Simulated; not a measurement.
# CH4, B3LYP: a self-consistent calculation at fixed positions

Program: an electronic-structure code (development build), plane waves with its own PAW datasets. The system is an isolated atom, molecule or cluster in a periodic box.

## Input

Lengths are in Å, energies in eV and positions fractional. Keys for the starting density, mixing and convergence are left out.

```yaml
crystal:
  lattice:
    - [9.872527, 0.0, 0.0]
    - [0.0, 9.977953, 0.0]
    - [0.0, 0.0, 9.783623]
  atoms:
    - { symbol: C, position: [0.513269564, 0.464481607, 0.495306689] }
    - { symbol: H, position: [0.421927745, 0.466707535, 0.448103159] }
    - { symbol: H, position: [0.536574576, 0.582530278, 0.505170745] }
    - { symbol: H, position: [0.578072255, 0.436833838, 0.425761806] }
    - { symbol: H, position: [0.519958899, 0.417469722, 0.574238194] }
kpoints:
  mp_grid: { grid: [1, 1, 1], shift: [0, 0, 0] }
magnetization:
  spin_polarized: false
scf:
  occupations: { method: fermi_dirac, width: 0.0326 }
hamiltonian:
  pseudopotentials: { kind: paw }
  xc: b3lyp
basis:
  ecutwfc: 420
```

## Result

- Free energy: -316.3275 eV per cell, -63.2655 eV per atom (its zero depends on the PAW datasets)
- Valence electrons: 8
- k-points at the start of the run: 1
- Spin: not polarised

Electrons near each atom are the smooth valence density's integral over a sphere (radii in Å: C 1.06, H 0.66). The spheres may overlap, only waves up to 11 Å⁻¹ are summed, and the values aren't ionic charges.

| Atom | Electrons |
|---|---|
| C 1 | 4.92 |
| H 2 | 0.98 |
| H 3 | 0.75 |
| H 4 | 1.04 |
| H 5 | 1.15 |

Long-wave Fourier components of the smooth valence density, as its integral over the cell times exp(-iG·r), in electrons:

| h k l | d, Å | Re | Im |
|---|---|---|---|
| 0 1 0 | 9.978 | -7.23 | -1.40 |
| 1 0 0 | 9.873 | -7.39 | 0.66 |
| 0 0 1 | 9.784 | -7.40 | -0.38 |
| 1 1 0 | 7.018 | 6.77 | 0.73 |
| 1 -1 0 | 7.018 | 6.59 | -1.85 |
| 0 1 1 | 6.986 | 6.63 | 1.63 |
| 0 1 -1 | 6.986 | 6.77 | 0.89 |
| 1 0 1 | 6.949 | 6.86 | -0.30 |
| 1 0 -1 | 6.949 | 6.84 | -0.88 |
| 1 1 1 | 5.702 | -6.24 | -0.97 |
| 1 1 -1 | 5.702 | -6.32 | -0.34 |
| 1 -1 1 | 5.702 | -6.17 | 1.40 |
| 1 -1 -1 | 5.702 | -6.08 | 1.94 |
| 0 2 0 | 4.989 | 5.29 | 2.38 |

This state isn't known to be the ground state.
